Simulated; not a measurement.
# Rb2Al4Ag2, PBE: a self-consistent calculation at fixed positions

Program: an electronic-structure code (development build), plane waves with its own PAW datasets. The cell is a known structure type with other elements put in, then strained and with its atoms displaced. It was generated, and needn't be a real material.

## Input

Lengths are in Å, energies in eV and positions fractional. Keys for the starting density, mixing and convergence are left out.

```yaml
crystal:
  lattice:
    - [4.129086, -0.012948, -0.001535]
    - [2.092961, -9.023069, -0.030475]
    - [0.001996, -0.017593, -5.383363]
  atoms:
    - { symbol: Rb, position: [0.551029, 0.84647, 0.745215] }
    - { symbol: Rb, position: [0.375675, 0.184416, 0.241319] }
    - { symbol: Al, position: [0.215469, 0.563662, 0.752682] }
    - { symbol: Al, position: [0.778317, 0.424209, 0.273308] }
    - { symbol: Ag, position: [0.904523, 0.398085, 0.746036] }
    - { symbol: Ag, position: [0.173925, 0.594338, 0.237052] }
    - { symbol: Al, position: [0.932777, 0.13937, 0.728689] }
    - { symbol: Al, position: [0.073953, 0.873142, 0.277709] }
kpoints:
  mp_grid: { grid: [5, 2, 4], shift: [0.5, 0.0, 0.0] }
magnetization:
  spin_polarized: false
scf:
  occupations: { method: fermi_dirac }
  lower_state_search: "off"
hamiltonian:
  pseudopotentials: { kind: paw }
  xc: pbe
basis:
  ecutwfc: 420
```

## Result

- Free energy: -23861.0948 eV per cell, -2982.6369 eV per atom (its zero depends on the PAW datasets)
- Energy extrapolated to zero smearing: -23861.0138 eV per cell
- Valence electrons: 68
- k-points at the start of the run: 22
- Spin: not polarised

Electrons near each atom are the smooth valence density's integral over a sphere (radii in Å: Rb 1.40, Al 1.40, Ag 1.40). The spheres may overlap, only waves up to 11 Å⁻¹ are summed, and the values aren't ionic charges.

| Atom | Electrons |
|---|---|
| Rb 1 | 7.54 |
| Rb 2 | 7.57 |
| Al 3 | 2.16 |
| Al 4 | 2.01 |
| Ag 5 | 18.35 |
| Ag 6 | 18.21 |
| Al 7 | 1.92 |
| Al 8 | 1.82 |

Long-wave Fourier components of the smooth valence density, as its integral over the cell times exp(-iG·r), in electrons:

| h k l | d, Å | Re | Im |
|---|---|---|---|
| 0 1 0 | 9.016 | -22.8 | -1.77 |
| 0 0 1 | 5.383 | 0.32 | 0.07 |
| 0 1 1 | 4.636 | 7.55 | 1.88 |
| 0 1 -1 | 4.609 | -9.27 | -0.73 |
| 0 2 0 | 4.508 | 5.57 | 1.88 |
| 1 1 0 | 4.030 | -10.1 | -0.68 |
| 1 0 0 | 4.019 | 12.5 | -7.06 |
| 0 2 1 | 3.467 | -31.3 | -1.51 |
| 0 2 -1 | 3.445 | 31.5 | -2.19 |
| 1 2 0 | 3.413 | -13.4 | 2.48 |
| 1 -1 0 | 3.393 | -25.6 | 7.33 |
| 1 1 1 | 3.230 | 29.2 | -3.70 |
| 1 1 -1 | 3.223 | -29.3 | 7.03 |
| 1 0 -1 | 3.222 | 23.0 | -5.31 |

This state isn't known to be the ground state.
